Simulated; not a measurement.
# Si2LuPt2, r2SCAN0: a self-consistent calculation at fixed positions

Program: an electronic-structure code (development build), plane waves with its own PAW datasets. The cell is strained, with displaced atoms. It was generated, and needn't be a real material.

## Input

Lengths are in Å, energies in eV and positions fractional. Keys for the starting density, mixing and convergence are left out.

```yaml
crystal:
  lattice:
    - [-0.006616, 4.153389, 0.013725]
    - [4.185948, -0.006616, -0.004663]
    - [2.095324, 2.056732, -5.075438]
  atoms:
    - { symbol: Si, position: [0.359242, 0.42084, 0.264878] }
    - { symbol: Si, position: [0.650014, 0.676258, 0.711944] }
    - { symbol: Lu, position: [0.967957, 0.949629, 0.013516] }
    - { symbol: Pt, position: [0.746869, 0.263269, 0.472193] }
    - { symbol: Pt, position: [0.251536, 0.796179, 0.4621] }
kpoints:
  mp_grid: { grid: [3, 3, 3], shift: [0, 0, 0] }
magnetization:
  spin_polarized: false
scf:
  occupations: { method: fermi_dirac }
hamiltonian:
  pseudopotentials: { kind: paw }
  xc: r2scan0
basis:
  ecutwfc: 500
```

## Result

The hybrid ran on the mesh above. Its free energy and density were then corrected to a 5×5×4 mesh, by adding the change that an r2SCAN run showed between the two meshes.

- Free energy: -41087.6492 eV per cell, -8217.5298 eV per atom (its zero depends on the PAW datasets)
- Valence electrons: 69
- k-points at the start of the run: 14
- Spin: not polarised

Electrons near each atom are the smooth valence density's integral over a sphere (radii in Å: Si 1.40, Lu 1.40, Pt 1.40). The spheres may overlap, only waves up to 11 Å⁻¹ are summed, and the values aren't ionic charges.

| Atom | Electrons |
|---|---|
| Si 1 | 4.13 |
| Si 2 | 3.74 |
| Lu 3 | 22.71 |
| Pt 4 | 17.45 |
| Pt 5 | 17.47 |

Long-wave Fourier components of the smooth valence density, as its integral over the cell times exp(-iG·r), in electrons:

| h k l | d, Å | Re | Im |
|---|---|---|---|
| 0 0 1 | 5.080 | -8.82 | -8.05 |
| 0 1 1 | 3.873 | 14.8 | 4.98 |
| 0 1 0 | 3.867 | 18.7 | 6.38 |
| 1 0 0 | 3.853 | 16.3 | 3.97 |
| 1 0 1 | 3.836 | 16.3 | 2.05 |
| 1 -1 0 | 2.953 | -2.36 | -5.49 |
| 1 1 1 | 2.944 | -4.20 | 5.99 |
| 0 1 2 | 2.636 | 17.4 | 2.27 |
| 1 0 -1 | 2.633 | 17.1 | 4.17 |
| 0 1 -1 | 2.630 | 13.1 | 6.77 |
| 1 0 2 | 2.616 | 17.6 | 0.96 |
| 1 -1 -1 | 2.560 | 33.5 | -0.82 |
| 1 1 0 | 2.550 | 31.1 | 4.46 |
| 1 -1 1 | 2.546 | 31.7 | 3.94 |

This state isn't known to be the ground state.
